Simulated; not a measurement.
# CdNiO3, r2SCANh: a self-consistent calculation at fixed positions

Program: an electronic-structure code (development build), plane waves with its own PAW datasets. The cell is a known structure type with other elements put in, at an estimated volume. It was generated, and needn't be a real material.

## Input

Lengths are in Å, energies in eV and positions fractional. Keys for the starting density, mixing and convergence are left out.

```yaml
crystal:
  lattice:
    - [3.713035, 0.0, 0.0]
    - [0.0, 3.713035, 0.0]
    - [0.0, 0.0, 3.713035]
  atoms:
    - { symbol: Cd, position: [0.0, 0.0, 0.0] }
    - { symbol: Ni, position: [0.5, 0.5, 0.5], spin: 2.0 }
    - { symbol: O, position: [0.0, 0.0, 0.5] }
    - { symbol: O, position: [0.5, 0.0, 0.0] }
    - { symbol: O, position: [0.0, 0.5, 0.0] }
kpoints:
  mp_grid: { grid: [3, 3, 3], shift: [0, 0, 0] }
magnetization:
  spin_polarized: true
scf:
  occupations: { method: fermi_dirac }
hamiltonian:
  pseudopotentials: { kind: paw }
  xc: r2scanh
basis:
  ecutwfc: 500
```

## Result

The hybrid ran on the mesh above. Its free energy and density were then corrected to a 5×5×5 mesh, by adding the change that an r2SCAN run showed between the two meshes.

- Free energy: -15805.9239 eV per cell, -3161.1848 eV per atom (its zero depends on the PAW datasets)
- Valence electrons: 56
- Spin: collinear
- Total spin moment of the cell: about 2.0 μB

Electrons near each atom are the smooth valence density's integral over a sphere (radii in Å: Cd 1.40, Ni 1.38, O 0.95). The spheres may overlap, only waves up to 11 Å⁻¹ are summed, and the values aren't ionic charges. The spin moments are the program's own, from other spheres that don't overlap.

| Atom | Electrons | Spin moment, μB |
|---|---|---|
| Cd 1 | 20.96 | 0.00 |
| Ni 2 | 16.51 | 1.77 |
| O 3 | 5.82 | 0.06 |
| O 4 | 5.82 | 0.04 |
| O 5 | 5.82 | 0.04 |

Long-wave Fourier components of the smooth valence density, as its integral over the cell times exp(-iG·r), in electrons:

| h k l | d, Å | Re | Im |
|---|---|---|---|
| 0 0 1 | 3.713 | 5.51 | 0.00 |
| 0 1 0 | 3.713 | 5.50 | 0.00 |
| 1 0 0 | 3.713 | 5.50 | 0.00 |
| 0 1 1 | 2.626 | 20.4 | 0.00 |
| 0 1 -1 | 2.626 | 20.4 | 0.00 |
| 1 0 1 | 2.626 | 20.4 | 0.00 |
| 1 0 -1 | 2.626 | 20.4 | 0.00 |
| 1 1 0 | 2.626 | 20.4 | 0.00 |
| 1 -1 0 | 2.626 | 20.4 | 0.00 |
| 1 1 1 | 2.144 | -11.0 | 0.00 |
| 1 1 -1 | 2.144 | -11.0 | 0.00 |
| 1 -1 1 | 2.144 | -11.0 | 0.00 |
| 1 -1 -1 | 2.144 | -11.0 | 0.00 |
| 0 0 2 | 1.857 | 26.5 | 0.00 |

This state isn't known to be the ground state.
